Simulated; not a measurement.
# Ge4Ni2Fe4, r2SCAN +U: a self-consistent calculation at fixed positions

Program: an electronic-structure code (development build), plane waves with its own PAW datasets. The cell is a known structure type with other elements put in, at an estimated volume. It was generated, and needn't be a real material.

## Input

Lengths are in Å, energies in eV and positions fractional. Keys for the starting density, mixing and convergence are left out.

```yaml
crystal:
  lattice:
    - [4.969433, 0.0, 0.0]
    - [0.0, 3.963167, 0.0]
    - [0.0, 0.0, 6.765337]
  atoms:
    - { symbol: Ge, position: [0.25, 0.5, 0.803] }
    - { symbol: Ge, position: [0.75, 0.5, 0.197] }
    - { symbol: Ni, position: [0.0, 0.0, 0.0] }
    - { symbol: Ni, position: [0.5, 0.0, 0.0] }
    - { symbol: Fe, position: [0.25, 0.5, 0.154] }
    - { symbol: Fe, position: [0.75, 0.5, 0.846] }
    - { symbol: Fe, position: [0.0, 0.5, 0.5] }
    - { symbol: Fe, position: [0.5, 0.5, 0.5] }
    - { symbol: Ge, position: [0.25, 0.0, 0.374] }
    - { symbol: Ge, position: [0.75, 0.0, 0.626] }
kpoints:
  mp_grid: { grid: [4, 5, 3], shift: [0.0, 0.5, 0.0] }
magnetization:
  spin_polarized: false
scf:
  occupations: { method: cold, width: 0.0356 }
  lower_state_search: "off"
hamiltonian:
  pseudopotentials: { kind: paw }
  xc: r2scan
  hubbard:
    projectors: all-electron-ortho-atomic
    sites:
      - { species: Fe, l: d, u_eff: 6.84 }
      - { species: Ni, l: d, u_eff: 4.59 }
basis:
  ecutwfc: 500
```

## Result

- Free energy: -46816.6256 eV per cell, -4681.6626 eV per atom (its zero depends on the PAW datasets)
- Energy extrapolated to zero smearing: -46816.6249 eV per cell
- Valence electrons: 156
- k-points at the start of the run: 18
- Spin: not polarised

Electrons near each atom are the smooth valence density's integral over a sphere (radii in Å: Ge 1.40, Ni 1.38, Fe 1.40). The spheres may overlap, only waves up to 11 Å⁻¹ are summed, and the values aren't ionic charges.

| Atom | Electrons |
|---|---|
| Ge 1 | 13.21 |
| Ge 2 | 13.21 |
| Ni 3 | 17.85 |
| Ni 4 | 17.85 |
| Fe 5 | 15.99 |
| Fe 6 | 15.99 |
| Fe 7 | 16.21 |
| Fe 8 | 16.21 |
| Ge 9 | 13.14 |
| Ge 10 | 13.14 |

Eigenvalues of the Hubbard occupation matrices (for one spin):

- Ni 3 3d: 0.84 0.90 0.91 0.93 0.95
- Ni 4 3d: 0.84 0.90 0.91 0.93 0.95
- Fe 5 3d: 0.13 0.43 0.92 0.95 0.96
- Fe 6 3d: 0.13 0.43 0.92 0.95 0.96
- Fe 7 3d: 0.19 0.58 0.85 0.94 0.94
- Fe 8 3d: 0.19 0.58 0.85 0.94 0.94

Long-wave Fourier components of the smooth valence density, as its integral over the cell times exp(-iG·r), in electrons:

| h k l | d, Å | Re | Im |
|---|---|---|---|
| 0 0 1 | 6.765 | 11.3 | 0.00 |
| 1 0 1 | 4.005 | -16.3 | 0.00 |
| 1 0 -1 | 4.005 | 16.3 | 0.00 |
| 0 1 0 | 3.963 | -21.8 | 0.00 |
| 0 1 1 | 3.420 | 18.6 | 0.00 |
| 0 1 -1 | 3.420 | 18.6 | 0.00 |
| 0 0 2 | 3.383 | 28.3 | 0.00 |
| 1 1 1 | 2.817 | -12.6 | 0.00 |
| 1 1 -1 | 2.817 | 12.6 | 0.00 |
| 1 -1 1 | 2.817 | -12.6 | 0.00 |
| 1 -1 -1 | 2.817 | 12.6 | 0.00 |
| 1 0 2 | 2.796 | 9.45 | 0.00 |
| 1 0 -2 | 2.796 | -9.45 | 0.00 |
| 0 1 2 | 2.573 | 25.6 | 0.00 |

A later search on this cell and these settings reached a lower state, so the state above isn't the ground state.
